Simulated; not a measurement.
# LiF2Ga, PBE: a self-consistent calculation at fixed positions

Program: an electronic-structure code (development build), plane waves with its own PAW datasets. The cell is a known structure type with other elements put in, then strained and with its atoms displaced. It was generated, and needn't be a real material.

## Input

Lengths are in Å, energies in eV and positions fractional. Keys for the starting density, mixing and convergence are left out.

```yaml
crystal:
  lattice:
    - [0.000398, 3.086622, 3.070343]
    - [3.061493, 0.001948, 3.068793]
    - [3.061371, 3.084949, 0.00207]
  atoms:
    - { symbol: Li, position: [0.444749, 0.462816, 0.579054] }
    - { symbol: F, position: [0.241368, 0.217619, 0.311409] }
    - { symbol: F, position: [0.768054, 0.801389, 0.757756] }
    - { symbol: Ga, position: [0.125722, 0.903729, 0.017505] }
kpoints:
  mp_grid: { grid: [5, 5, 5], shift: [0.0, 0.0, 0.0] }
magnetization:
  spin_polarized: false
scf:
  occupations: { method: cold, width: 0.0146 }
  lower_state_search: "off"
hamiltonian:
  pseudopotentials: { kind: paw }
  xc: pbe
basis:
  ecutwfc: 420
```

## Result

- Free energy: -5606.0095 eV per cell, -1401.5024 eV per atom (its zero depends on the PAW datasets)
- Energy extrapolated to zero smearing: -5606.0095 eV per cell
- Valence electrons: 30
- k-points at the start of the run: 63
- Spin: not polarised

Electrons near each atom are the smooth valence density's integral over a sphere (radii in Å: Li 1.40, F 0.96, Ga 1.40). The spheres may overlap, only waves up to 11 Å⁻¹ are summed, and the values aren't ionic charges.

| Atom | Electrons |
|---|---|
| Li 1 | 2.34 |
| F 2 | 6.64 |
| F 3 | 6.65 |
| Ga 4 | 11.59 |

Long-wave Fourier components of the smooth valence density, as its integral over the cell times exp(-iG·r), in electrons:

| h k l | d, Å | Re | Im |
|---|---|---|---|
| 1 1 1 | 3.548 | 5.45 | -2.39 |
| 1 0 0 | 3.548 | 6.13 | -7.62 |
| 0 1 0 | 3.545 | 9.32 | 4.89 |
| 0 0 1 | 3.545 | 6.10 | 0.27 |
| 1 0 1 | 3.085 | -3.34 | -4.71 |
| 1 1 0 | 3.068 | 0.01 | 0.28 |
| 0 1 1 | 3.061 | -0.91 | 6.89 |
| 2 1 1 | 2.177 | 12.8 | -8.69 |
| 0 1 -1 | 2.174 | 14.5 | 7.15 |
| 1 1 2 | 2.173 | 15.8 | -7.89 |
| 1 -1 0 | 2.173 | 11.3 | -6.88 |
| 1 2 1 | 2.167 | 15.8 | -0.04 |
| 1 0 -1 | 2.167 | 15.0 | -1.94 |
| 2 1 2 | 1.859 | 1.56 | -6.39 |

This state isn't known to be the ground state.
